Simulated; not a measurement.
# Li2Co2O4, PBE: a self-consistent calculation at fixed positions

Program: an electronic-structure code (development build), plane waves with its own PAW datasets. The cell is strained, with displaced atoms. It was generated, and needn't be a real material.

## Input

Lengths are in Å, energies in eV and positions fractional. Keys for the starting density, mixing and convergence are left out.

```yaml
crystal:
  lattice:
    - [4.088119, 2.365736, 0.000658]
    - [-1.364803, 2.369368, 0.001364]
    - [1.362119, 0.79086, 4.563849]
  atoms:
    - { symbol: Li, position: [0.02296, 0.948277, 0.996583] }
    - { symbol: Li, position: [0.498278, 0.506003, 0.986595] }
    - { symbol: Co, position: [0.989425, 0.496224, 0.508899] }
    - { symbol: Co, position: [0.505878, 0.956576, 0.496902] }
    - { symbol: O, position: [0.274011, 0.498716, 0.708879] }
    - { symbol: O, position: [0.806272, 0.027784, 0.684117] }
    - { symbol: O, position: [0.246769, 0.967912, 0.282378] }
    - { symbol: O, position: [0.756919, 0.505129, 0.303425] }
kpoints:
  mp_grid: { grid: [4, 7, 4], shift: [0.5, 0.5, 0.5] }
magnetization:
  spin_polarized: false
scf:
  occupations: { method: fermi_dirac }
  lower_state_search: "off"
hamiltonian:
  pseudopotentials: { kind: paw }
  xc: pbe
basis:
  ecutwfc: 420
```

## Result

- Free energy: -12930.8971 eV per cell, -1616.3621 eV per atom (its zero depends on the PAW datasets)
- Energy extrapolated to zero smearing: -12930.8955 eV per cell
- Valence electrons: 64
- k-points at the start of the run: 56
- Spin: not polarised

Electrons near each atom are the smooth valence density's integral over a sphere (radii in Å: Li 1.40, Co 1.39, O 0.95). The spheres may overlap, only waves up to 11 Å⁻¹ are summed, and the values aren't ionic charges.

| Atom | Electrons |
|---|---|
| Li 1 | 3.77 |
| Li 2 | 3.57 |
| Co 3 | 19.83 |
| Co 4 | 18.86 |
| O 5 | 5.86 |
| O 6 | 6.00 |
| O 7 | 5.81 |
| O 8 | 5.92 |

Long-wave Fourier components of the smooth valence density, as its integral over the cell times exp(-iG·r), in electrons:

| h k l | d, Å | Re | Im |
|---|---|---|---|
| 0 0 1 | 4.564 | -30.9 | 0.54 |
| 1 0 0 | 4.465 | 1.31 | 0.82 |
| 1 0 1 | 3.888 | -0.28 | -1.59 |
| 1 0 -1 | 2.771 | -0.66 | -3.87 |
| 0 1 0 | 2.734 | -0.70 | 3.82 |
| 1 0 2 | 2.369 | -0.65 | -0.20 |
| 0 1 1 | 2.347 | 1.82 | -3.19 |
| 0 1 -1 | 2.345 | -1.21 | -0.79 |
| 1 1 0 | 2.333 | -15.2 | -3.63 |
| 1 -1 0 | 2.330 | -17.5 | 2.13 |
| 2 0 1 | 2.327 | -17.5 | -0.67 |
| 0 0 2 | 2.282 | 12.7 | -1.20 |
| 1 1 1 | 2.239 | 10.2 | 4.81 |
| 1 -1 1 | 2.234 | 10.1 | -2.29 |

This state isn't known to be the ground state.
